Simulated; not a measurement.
# Sn4Cr4Y4, r2SCAN: a self-consistent calculation at fixed positions

Program: an electronic-structure code (development build), plane waves with its own PAW datasets. The cell is a known structure type with other elements put in, then strained and with its atoms displaced. It was generated, and needn't be a real material.

## Input

Lengths are in Å, energies in eV and positions fractional. Keys for the starting density, mixing and convergence are left out.

```yaml
crystal:
  lattice:
    - [6.948379, -0.047633, -0.080681]
    - [-0.029145, 4.272829, -0.010906]
    - [-0.092092, -0.020345, 7.822959]
  atoms:
    - { symbol: Sn, position: [0.150664, 0.273727, 0.558838] }
    - { symbol: Sn, position: [0.354092, 0.766289, 0.075555] }
    - { symbol: Sn, position: [0.642505, 0.2655, 0.948294] }
    - { symbol: Sn, position: [0.854116, 0.756233, 0.4368] }
    - { symbol: Cr, position: [0.016067, 0.268935, 0.16766] }
    - { symbol: Cr, position: [0.467292, 0.762057, 0.683591] }
    - { symbol: Cr, position: [0.527356, 0.245923, 0.332281] }
    - { symbol: Cr, position: [0.970062, 0.751019, 0.835162] }
    - { symbol: "Y", position: [0.767655, 0.239688, 0.623849] }
    - { symbol: "Y", position: [0.75275, 0.763841, 0.103303] }
    - { symbol: "Y", position: [0.254988, 0.222476, 0.878657] }
    - { symbol: "Y", position: [0.219813, 0.751111, 0.377259] }
kpoints:
  mp_grid: { grid: [3, 4, 3], shift: [0.5, 0.0, 0.0] }
magnetization:
  spin_polarized: false
scf:
  occupations: { method: fermi_dirac }
  lower_state_search: "off"
hamiltonian:
  pseudopotentials: { kind: paw }
  xc: r2scan
basis:
  ecutwfc: 500
```

## Result

- Free energy: -53106.3876 eV per cell, -4425.5323 eV per atom (its zero depends on the PAW datasets)
- Energy extrapolated to zero smearing: -53106.1614 eV per cell
- Valence electrons: 156
- k-points at the start of the run: 19
- Spin: not polarised

Electrons near each atom are the smooth valence density's integral over a sphere (radii in Å: Sn 1.40, Cr 1.40, Y 1.40). The spheres may overlap, only waves up to 11 Å⁻¹ are summed, and the values aren't ionic charges.

| Atom | Electrons |
|---|---|
| Sn 1 | 12.73 |
| Sn 2 | 12.68 |
| Sn 3 | 12.73 |
| Sn 4 | 12.70 |
| Cr 5 | 13.12 |
| Cr 6 | 13.03 |
| Cr 7 | 13.01 |
| Cr 8 | 13.14 |
| Y 9 | 9.37 |
| Y 10 | 9.53 |
| Y 11 | 9.40 |
| Y 12 | 9.50 |

Long-wave Fourier components of the smooth valence density, as its integral over the cell times exp(-iG·r), in electrons:

| h k l | d, Å | Re | Im |
|---|---|---|---|
| 0 0 1 | 7.821 | 2.04 | -0.73 |
| 1 0 0 | 6.947 | 2.37 | 0.42 |
| 1 0 -1 | 5.255 | -4.84 | 2.64 |
| 1 0 1 | 5.134 | -4.35 | 0.99 |
| 0 1 0 | 4.272 | 1.27 | 0.30 |
| 0 0 2 | 3.911 | 6.85 | 0.05 |
| 0 1 -1 | 3.758 | 5.70 | 0.13 |
| 0 1 1 | 3.741 | -3.97 | 2.10 |
| 1 -1 0 | 3.662 | -3.42 | -1.54 |
| 1 1 0 | 3.617 | -2.24 | 1.11 |
| 2 0 0 | 3.473 | 4.62 | 2.11 |
| 1 0 -2 | 3.442 | 3.80 | 2.08 |
| 1 0 2 | 3.374 | 0.02 | 2.90 |
| 1 -1 -1 | 3.326 | -4.35 | -4.69 |

This state isn't known to be the ground state.
